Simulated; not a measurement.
# SrFeN2, LDA +U: a self-consistent calculation at fixed positions

Program: an electronic-structure code (development build), plane waves with its own PAW datasets. The cell is a known structure type with other elements put in, then strained and with its atoms displaced. It was generated, and needn't be a real material.

## Input

Lengths are in Å, energies in eV and positions fractional. Keys for the starting density, mixing and convergence are left out.

```yaml
crystal:
  lattice:
    - [4.000541, -0.143043, -0.038715]
    - [-0.143043, 4.035208, 0.00552]
    - [-0.033707, 0.004806, 3.364888]
  symmetry: { detect: false, time_reversal: true }
  atoms:
    - { symbol: Sr, position: [0.496218, 0.488535, 0.475208] }
    - { symbol: Fe, position: [0.992687, 0.98197, 0.99546], spin: 4.0 }
    - { symbol: "N", position: [0.496009, 0.002864, 0.002533] }
    - { symbol: "N", position: [0.982431, 0.488923, 0.994678] }
kpoints:
  mp_grid: { grid: [5, 5, 5], shift: [0.5, 0.0, 0.0] }
magnetization:
  spin_polarized: true
scf:
  occupations: { method: fermi_dirac }
  lower_state_search: "off"
hamiltonian:
  pseudopotentials: { kind: paw }
  xc: lda
  hubbard:
    projectors: all-electron-ortho-atomic
    sites: [{ l: d, u_eff: 2.03, site: 1 }]
    double_counting: amf
basis:
  ecutwfc: 420
```

## Result

- Free energy: -8612.4810 eV per cell, -2153.1202 eV per atom (its zero depends on the PAW datasets)
- Energy extrapolated to zero smearing: -8612.4208 eV per cell
- Valence electrons: 36
- k-points at the start of the run: 63
- Spin: collinear
- Total spin moment of the cell: about 2.4 μB

Electrons near each atom are the smooth valence density's integral over a sphere (radii in Å: Sr 1.40, Fe 1.40, N 1.02). The spheres may overlap, only waves up to 11 Å⁻¹ are summed, and the values aren't ionic charges. The spin moments are the program's own, from other spheres that don't overlap.

| Atom | Electrons | Spin moment, μB |
|---|---|---|
| Sr 1 | 8.25 | 0.01 |
| Fe 2 | 15.93 | 1.83 |
| N 3 | 4.67 | 0.15 |
| N 4 | 4.67 | 0.16 |

Eigenvalues of the Hubbard occupation matrices (spin up; spin down):

- Fe 2 3d: 0.54 0.90 0.93 0.93 0.95; 0.31 0.37 0.43 0.54 0.64

Long-wave Fourier components of the smooth valence density, as its integral over the cell times exp(-iG·r), in electrons:

| h k l | d, Å | Re | Im |
|---|---|---|---|
| 0 1 0 | 4.027 | 6.61 | 0.66 |
| 1 0 0 | 3.992 | 6.64 | 0.79 |
| 0 0 1 | 3.364 | 14.1 | -0.43 |
| 1 -1 0 | 2.942 | 9.10 | -1.27 |
| 1 1 0 | 2.740 | 8.51 | 1.53 |
| 1 0 -1 | 2.598 | 14.1 | -0.22 |
| 0 1 1 | 2.584 | 13.9 | 1.92 |
| 0 1 -1 | 2.580 | 14.0 | 0.45 |
| 1 0 1 | 2.548 | 13.8 | 1.81 |
| 1 -1 -1 | 2.232 | 1.51 | -0.47 |
| 1 -1 1 | 2.198 | 1.59 | -0.91 |
| 1 1 -1 | 2.137 | 1.64 | 0.94 |
| 1 1 1 | 2.112 | 1.71 | 0.55 |
| 0 2 0 | 2.014 | 14.5 | 2.43 |

This state isn't known to be the ground state.
